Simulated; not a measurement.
# Ti2C2O6, a composed functional: a self-consistent calculation at fixed positions

Program: an electronic-structure code (development build), plane waves with its own PAW datasets. The cell is a known structure type with other elements put in, at an estimated volume. It was generated, and needn't be a real material.

## Input

Lengths are in Å, energies in eV and positions fractional. Keys for the starting density, mixing and convergence are left out.

```yaml
crystal:
  lattice:
    - [2.28841329, 3.96364572, 0.0]
    - [-2.28841329, 3.96364572, 0.0]
    - [0.0, -2.64242716, 5.05332534]
  atoms:
    - { symbol: Ti, position: [0.0, 0.0, 0.0] }
    - { symbol: Ti, position: [0.5, 0.5, 0.5] }
    - { symbol: C, position: [0.25, 0.25, 0.75] }
    - { symbol: C, position: [0.75, 0.75, 0.25] }
    - { symbol: O, position: [0.5114, 0.9886, 0.75] }
    - { symbol: O, position: [0.25, 0.5114, 0.75] }
    - { symbol: O, position: [0.9886, 0.25, 0.75] }
    - { symbol: O, position: [0.4886, 0.0114, 0.25] }
    - { symbol: O, position: [0.75, 0.4886, 0.25] }
    - { symbol: O, position: [0.0114, 0.75, 0.25] }
kpoints:
  mp_grid: { grid: [5, 5, 4], shift: [0.0, 0.0, 0.5] }
magnetization:
  spin_polarized: false
scf:
  occupations: { method: gaussian, width: 0.0529 }
  lower_state_search: "off"
hamiltonian:
  pseudopotentials: { kind: paw }
  xc:
    exchange: { pbe: { weight: 1.0, kappa: 0.979, mu: 0.267 } }
    correlation: pbesol
basis:
  ecutwfc: 420
```

## Result

- Free energy: -8983.3792 eV per cell, -898.3379 eV per atom (its zero depends on the PAW datasets)
- Energy extrapolated to zero smearing: -8983.3693 eV per cell
- Valence electrons: 68
- k-points at the start of the run: 30
- Spin: not polarised

Electrons near each atom are the smooth valence density's integral over a sphere (radii in Å: Ti 1.40, C 1.06, O 0.95). The spheres may overlap, only waves up to 11 Å⁻¹ are summed, and the values aren't ionic charges.

| Atom | Electrons |
|---|---|
| Ti 1 | 11.19 |
| Ti 2 | 11.19 |
| C 3 | 7.22 |
| C 4 | 7.22 |
| O 5 | 6.20 |
| O 6 | 6.20 |
| O 7 | 6.20 |
| O 8 | 6.20 |
| O 9 | 6.20 |
| O 10 | 6.20 |

Long-wave Fourier components of the smooth valence density, as its integral over the cell times exp(-iG·r), in electrons:

| h k l | d, Å | Re | Im |
|---|---|---|---|
| 1 0 -1 | 3.512 | 3.31 | 0.00 |
| 1 1 0 | 3.512 | 3.32 | 0.00 |
| 0 1 -1 | 3.512 | 3.31 | 0.00 |
| 0 1 1 | 2.739 | 24.6 | 0.00 |
| 1 0 1 | 2.739 | 24.6 | 0.00 |
| 1 1 -2 | 2.739 | 24.6 | 0.00 |
| 0 0 2 | 2.527 | -14.4 | 0.00 |
| 2 1 -1 | 2.288 | 6.13 | 0.00 |
| 1 2 -1 | 2.288 | 6.13 | 0.00 |
| 1 -1 0 | 2.288 | 6.13 | 0.00 |
| 2 1 0 | 2.085 | 13.9 | 0.00 |
| 1 2 0 | 2.085 | -13.9 | 0.00 |
| 1 -1 1 | 2.085 | -13.9 | 0.00 |
| 1 -1 -1 | 2.085 | 13.9 | 0.00 |

This state isn't known to be the ground state.
